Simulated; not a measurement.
# TaC, PBEsol: a self-consistent calculation at fixed positions

Program: an electronic-structure code (development build), plane waves with its own PAW datasets. The cell is a known structure type with other elements put in, at an estimated volume. It was generated, and needn't be a real material.

## Input

Lengths are in Å, energies in eV and positions fractional. Keys for the starting density, mixing and convergence are left out.

```yaml
crystal:
  lattice:
    - [0.0, 2.218547, 2.218547]
    - [2.218547, 0.0, 2.218547]
    - [2.218547, 2.218547, 0.0]
  atoms:
    - { symbol: Ta, position: [0.0, 0.0, 0.0] }
    - { symbol: C, position: [0.5, 0.5, 0.5] }
kpoints:
  mp_grid: { grid: [7, 7, 7], shift: [0.0, 0.0, 0.0] }
magnetization:
  spin_polarized: false
scf:
  occupations: { method: fermi_dirac }
  lower_state_search: "off"
hamiltonian:
  pseudopotentials: { kind: paw }
  xc: pbesol
basis:
  ecutwfc: 420
```

## Result

- Free energy: -10054.5562 eV per cell, -5027.2781 eV per atom (its zero depends on the PAW datasets)
- Energy extrapolated to zero smearing: -10054.5480 eV per cell
- Valence electrons: 17
- k-points at the start of the run: 20
- Spin: not polarised

Electrons near each atom are the smooth valence density's integral over a sphere (radii in Å: Ta 1.40, C 1.06). The spheres may overlap, only waves up to 11 Å⁻¹ are summed, and the values aren't ionic charges.

| Atom | Electrons |
|---|---|
| Ta 1 | 11.65 |
| C 2 | 4.09 |

Long-wave Fourier components of the smooth valence density, as its integral over the cell times exp(-iG·r), in electrons:

| h k l | d, Å | Re | Im |
|---|---|---|---|
| 0 0 1 | 2.562 | 3.34 | 0.00 |
| 0 1 0 | 2.562 | 3.34 | 0.00 |
| 1 0 0 | 2.562 | 3.34 | 0.00 |
| 1 1 1 | 2.562 | 3.34 | 0.00 |
| 0 1 1 | 2.219 | 5.76 | 0.00 |
| 1 0 1 | 2.219 | 5.76 | 0.00 |
| 1 1 0 | 2.219 | 5.76 | 0.00 |
| 0 1 -1 | 1.569 | 2.37 | 0.00 |
| 1 0 -1 | 1.569 | 2.37 | 0.00 |
| 1 1 2 | 1.569 | 2.37 | 0.00 |
| 1 2 1 | 1.569 | 2.37 | 0.00 |
| 1 -1 0 | 1.569 | 2.37 | 0.00 |
| 2 1 1 | 1.569 | 2.37 | 0.00 |
| 0 1 2 | 1.338 | 0.73 | 0.00 |

This state isn't known to be the ground state.
